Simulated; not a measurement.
# Li2Rb2S2, PBE: a self-consistent calculation at fixed positions

Program: an electronic-structure code (development build), plane waves with its own PAW datasets. The cell is a crystal's, with a point defect. It was generated, and needn't be a real material. It carries a charge of -1 e.

## Input

Lengths are in Å, energies in eV and positions fractional. Keys for the starting density, mixing and convergence are left out.

```yaml
crystal:
  lattice:
    - [4.473952, 0.000378, -0.051413]
    - [0.000378, 4.402184, -0.006769]
    - [-0.084314, -0.0111, 7.315884]
  atoms:
    - { symbol: Li, position: [0.000701, 0.006619, 0.002904] }
    - { symbol: Rb, position: [0.520625, 0.498885, 0.998222] }
    - { symbol: S, position: [0.987624, 0.508507, 0.186226] }
    - { symbol: S, position: [0.490227, 0.004402, 0.827567] }
    - { symbol: Rb, position: [0.012151, 0.494828, 0.651843] }
    - { symbol: Li, position: [0.50265, 0.000268, 0.336715] }
kpoints:
  mp_grid: { grid: [4, 4, 3], shift: [0.5, 0.5, 0.0] }
magnetization:
  spin_polarized: false
scf:
  occupations: { method: fermi_dirac }
  lower_state_search: "off"
hamiltonian:
  pseudopotentials: { kind: paw }
  xc: pbe
total_charge: -1
basis:
  ecutwfc: 420
```

## Result

- Free energy: -8743.6588 eV per cell, -1457.2765 eV per atom (its zero depends on the PAW datasets)
- Energy extrapolated to zero smearing: -8743.6166 eV per cell
- Valence electrons: 37
- k-points at the start of the run: 24
- Spin: not polarised

Electrons near each atom are the smooth valence density's integral over a sphere (radii in Å: Li 1.40, Rb 1.40, S 1.32). The spheres may overlap, only waves up to 11 Å⁻¹ are summed, and the values aren't ionic charges.

| Atom | Electrons |
|---|---|
| Li 1 | 2.81 |
| Rb 2 | 7.97 |
| S 3 | 5.43 |
| S 4 | 5.52 |
| Rb 5 | 7.52 |
| Li 6 | 2.37 |

Long-wave Fourier components of the smooth valence density, as the integral over the cell of the density times exp(-iG·r), in electrons:

| h k l | d, Å | Re | Im |
|---|---|---|---|
| 0 0 1 | 7.314 | 9.18 | 3.80 |
| 1 0 0 | 4.473 | -0.11 | 0.41 |
| 0 1 0 | 4.402 | -7.64 | -0.22 |
| 1 0 -1 | 3.856 | -6.54 | 1.87 |
| 1 0 1 | 3.778 | -4.74 | -0.02 |
| 0 1 -1 | 3.777 | -1.44 | -0.65 |
| 0 1 1 | 3.767 | -0.61 | 0.67 |
| 0 0 2 | 3.657 | 0.14 | -2.64 |
| 1 1 0 | 3.138 | -5.79 | -0.55 |
| 1 -1 0 | 3.137 | -5.73 | -0.65 |
| 1 1 -1 | 2.903 | 6.89 | 0.94 |
| 1 -1 -1 | 2.898 | 7.20 | 0.71 |
| 1 -1 1 | 2.869 | 6.31 | -2.59 |
| 1 1 1 | 2.865 | 6.62 | -2.38 |

This state isn't known to be the ground state.
